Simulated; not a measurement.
# Dy2, PBE: a self-consistent calculation at fixed positions

Program: an electronic-structure code (development build), plane waves with its own PAW datasets. The cell is a known structure type with other elements put in, then strained and with its atoms displaced. It was generated, and needn't be a real material.

## Input

Lengths are in Å, energies in eV and positions fractional. Keys for the starting density, mixing and convergence are left out.

```yaml
crystal:
  lattice:
    - [4.103675, 0.061662, -0.037821]
    - [-1.998437, 3.521797, -0.036051]
    - [-0.061865, -0.103809, 6.919788]
  atoms:
    - { symbol: Dy, position: [0.365204, 0.685523, 0.223408] }
    - { symbol: Dy, position: [0.601751, 0.36477, 0.775274] }
kpoints:
  mp_grid: { grid: [5, 5, 3], shift: [0.0, 0.0, 0.5] }
magnetization:
  spin_polarized: false
scf:
  occupations: { method: fermi_dirac }
  lower_state_search: "off"
hamiltonian:
  pseudopotentials: { kind: paw }
  xc: pbe
basis:
  ecutwfc: 420
```

## Result

- Free energy: -21203.2265 eV per cell, -10601.6133 eV per atom (its zero depends on the PAW datasets)
- Energy extrapolated to zero smearing: -21202.3917 eV per cell
- Valence electrons: 40
- k-points at the start of the run: 38
- Spin: not polarised

Electrons near each atom are the smooth valence density's integral over a sphere (radii in Å: Dy 1.40). The spheres may overlap, only waves up to 11 Å⁻¹ are summed, and the values aren't ionic charges.

| Atom | Electrons |
|---|---|
| Dy 1 | 17.77 |
| Dy 2 | 17.77 |

Long-wave Fourier components of the smooth valence density, as its integral over the cell times exp(-iG·r), in electrons:

| h k l | d, Å | Re | Im |
|---|---|---|---|
| 0 0 1 | 6.917 | 5.86 | 0.02 |
| 1 0 0 | 3.598 | -20.7 | -2.15 |
| 0 1 0 | 3.550 | -14.8 | 2.35 |
| 1 -1 0 | 3.507 | -4.79 | -1.28 |
| 0 0 2 | 3.458 | -26.2 | -0.22 |
| 1 0 -1 | 3.233 | 14.5 | 1.45 |
| 0 1 -1 | 3.198 | -24.0 | 3.93 |
| 1 0 1 | 3.153 | -20.5 | -2.23 |
| 1 -1 -1 | 3.128 | -25.2 | -6.64 |
| 1 -1 1 | 3.128 | 23.7 | 6.46 |
| 0 1 1 | 3.121 | 19.3 | -2.99 |
| 1 0 -2 | 2.532 | 20.5 | 1.96 |
| 0 1 -2 | 2.515 | 5.23 | -0.88 |
| 1 -1 -2 | 2.462 | -3.03 | -0.79 |

This state isn't known to be the ground state.
